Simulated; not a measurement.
# Li4Te2O6, PBE: a self-consistent calculation at fixed positions

Program: an electronic-structure code (development build), plane waves with its own PAW datasets. The cell is disordered. It was generated, and needn't be a real material.

## Input

Lengths are in Å, energies in eV and positions fractional. Keys for the starting density, mixing and convergence are left out.

```yaml
crystal:
  lattice:
    - [7.709742, 0.771116, 0.428418]
    - [1.457897, 8.200984, 0.342357]
    - [0.988452, 0.584458, 5.745835]
  atoms:
    - { symbol: Li, position: [0.331048, 0.249017, 0.214321] }
    - { symbol: Li, position: [0.372912, 0.823348, 0.272458] }
    - { symbol: Li, position: [0.929823, 0.137105, 0.525693] }
    - { symbol: Li, position: [0.33528, 0.46958, 0.659364] }
    - { symbol: Te, position: [0.701888, 0.440061, 0.950028] }
    - { symbol: Te, position: [0.029165, 0.656799, 0.150334] }
    - { symbol: O, position: [0.643041, 0.004719, 0.403135] }
    - { symbol: O, position: [0.69972, 0.824794, 0.885189] }
    - { symbol: O, position: [0.010628, 0.762272, 0.629976] }
    - { symbol: O, position: [0.686183, 0.555046, 0.427085] }
    - { symbol: O, position: [0.20413, 0.929158, 0.839404] }
    - { symbol: O, position: [0.099369, 0.235172, 0.876561] }
kpoints:
  mp_grid: { grid: [3, 3, 3], shift: [0.5, 0.0, 0.5] }
magnetization:
  spin_polarized: false
scf:
  occupations: { method: fermi_dirac }
  lower_state_search: "off"
hamiltonian:
  pseudopotentials: { kind: paw }
  xc: pbe
basis:
  ecutwfc: 420
```

## Result

- Free energy: -18158.1072 eV per cell, -1513.1756 eV per atom (its zero depends on the PAW datasets)
- Energy extrapolated to zero smearing: -18157.8024 eV per cell
- Valence electrons: 80
- k-points at the start of the run: 14
- Spin: not polarised

Electrons near each atom are the smooth valence density's integral over a sphere (radii in Å: Li 1.40, Te 1.40, O 0.95). The spheres may overlap, only waves up to 11 Å⁻¹ are summed, and the values aren't ionic charges.

| Atom | Electrons |
|---|---|
| Li 1 | 2.14 |
| Li 2 | 2.10 |
| Li 3 | 2.07 |
| Li 4 | 2.14 |
| Te 5 | 13.67 |
| Te 6 | 13.61 |
| O 7 | 5.18 |
| O 8 | 5.12 |
| O 9 | 5.17 |
| O 10 | 5.22 |
| O 11 | 5.16 |
| O 12 | 5.21 |

Long-wave Fourier components of the smooth valence density, as its integral over the cell times exp(-iG·r), in electrons:

| h k l | d, Å | Re | Im |
|---|---|---|---|
| 0 1 0 | 7.968 | -11.9 | 13.7 |
| 1 0 0 | 7.319 | 12.3 | 12.3 |
| 1 1 0 | 6.199 | -2.16 | -1.64 |
| 0 0 1 | 5.664 | 15.0 | 2.09 |
| 1 0 1 | 4.976 | 6.98 | 1.77 |
| 0 1 1 | 4.881 | -5.18 | 3.57 |
| 1 1 1 | 4.834 | 12.0 | -1.26 |
| 1 -1 0 | 4.833 | -1.09 | -20.8 |
| 0 1 -1 | 4.391 | -15.7 | -6.67 |
| 1 0 -1 | 4.107 | 4.68 | -0.68 |
| 0 2 0 | 3.984 | 1.63 | 2.15 |
| 1 2 0 | 3.926 | -22.0 | 0.18 |
| 1 -1 1 | 3.794 | -2.98 | 0.06 |
| 1 1 -1 | 3.738 | -11.2 | -15.8 |

This state isn't known to be the ground state.
